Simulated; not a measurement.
# P, PBE: a self-consistent calculation at fixed positions

Program: an electronic-structure code (development build), plane waves with its own PAW datasets. The system is an isolated atom, molecule or cluster in a periodic box.

## Input

Lengths are in Å, energies in eV and positions fractional. Keys for the starting density, mixing and convergence are left out.

```yaml
crystal:
  lattice:
    - [7.297197, 0.0, 0.0]
    - [0.0, 7.297197, 0.0]
    - [0.0, 0.0, 7.297197]
  atoms:
    - { symbol: P, position: [0.5, 0.5, 0.5], spin: 3.0 }
kpoints:
  mp_grid: { grid: [1, 1, 1], shift: [0.0, 0.0, 0.0] }
magnetization:
  spin_polarized: true
scf:
  occupations: { method: fermi_dirac }
hamiltonian:
  pseudopotentials: { kind: paw }
  xc: pbe
basis:
  ecutwfc: 420
```

## Result

- Free energy: -752.1739 eV per cell, -752.1739 eV per atom (its zero depends on the PAW datasets)
- Energy extrapolated to zero smearing: -752.1739 eV per cell
- Valence electrons: 5
- k-points at the start of the run: 1
- Spin: collinear
- Total spin moment of the cell: about 3.0 μB

Electrons near each atom are the smooth valence density's integral over a sphere (radii in Å: P 1.39). The spheres may overlap, only waves up to 11 Å⁻¹ are summed, and the values aren't ionic charges. The spin moments are the program's own, from other spheres that don't overlap.

| Atom | Electrons | Spin moment, μB |
|---|---|---|
| P 1 | 3.74 | 2.99 |

Long-wave Fourier components of the smooth valence density, as its integral over the cell times exp(-iG·r), in electrons:

| h k l | d, Å | Re | Im |
|---|---|---|---|
| 0 0 1 | 7.297 | -4.14 | 0.00 |
| 0 1 0 | 7.297 | -4.14 | 0.00 |
| 1 0 0 | 7.297 | -4.14 | 0.00 |
| 0 1 1 | 5.160 | 3.43 | 0.00 |
| 0 1 -1 | 5.160 | 3.43 | 0.00 |
| 1 0 1 | 5.160 | 3.43 | 0.00 |
| 1 0 -1 | 5.160 | 3.43 | 0.00 |
| 1 1 0 | 5.160 | 3.43 | 0.00 |
| 1 -1 0 | 5.160 | 3.43 | 0.00 |
| 1 1 1 | 4.213 | -2.86 | 0.00 |
| 1 1 -1 | 4.213 | -2.86 | 0.00 |
| 1 -1 1 | 4.213 | -2.86 | 0.00 |
| 1 -1 -1 | 4.213 | -2.86 | 0.00 |
| 0 0 2 | 3.649 | 2.38 | 0.00 |

This state isn't known to be the ground state.
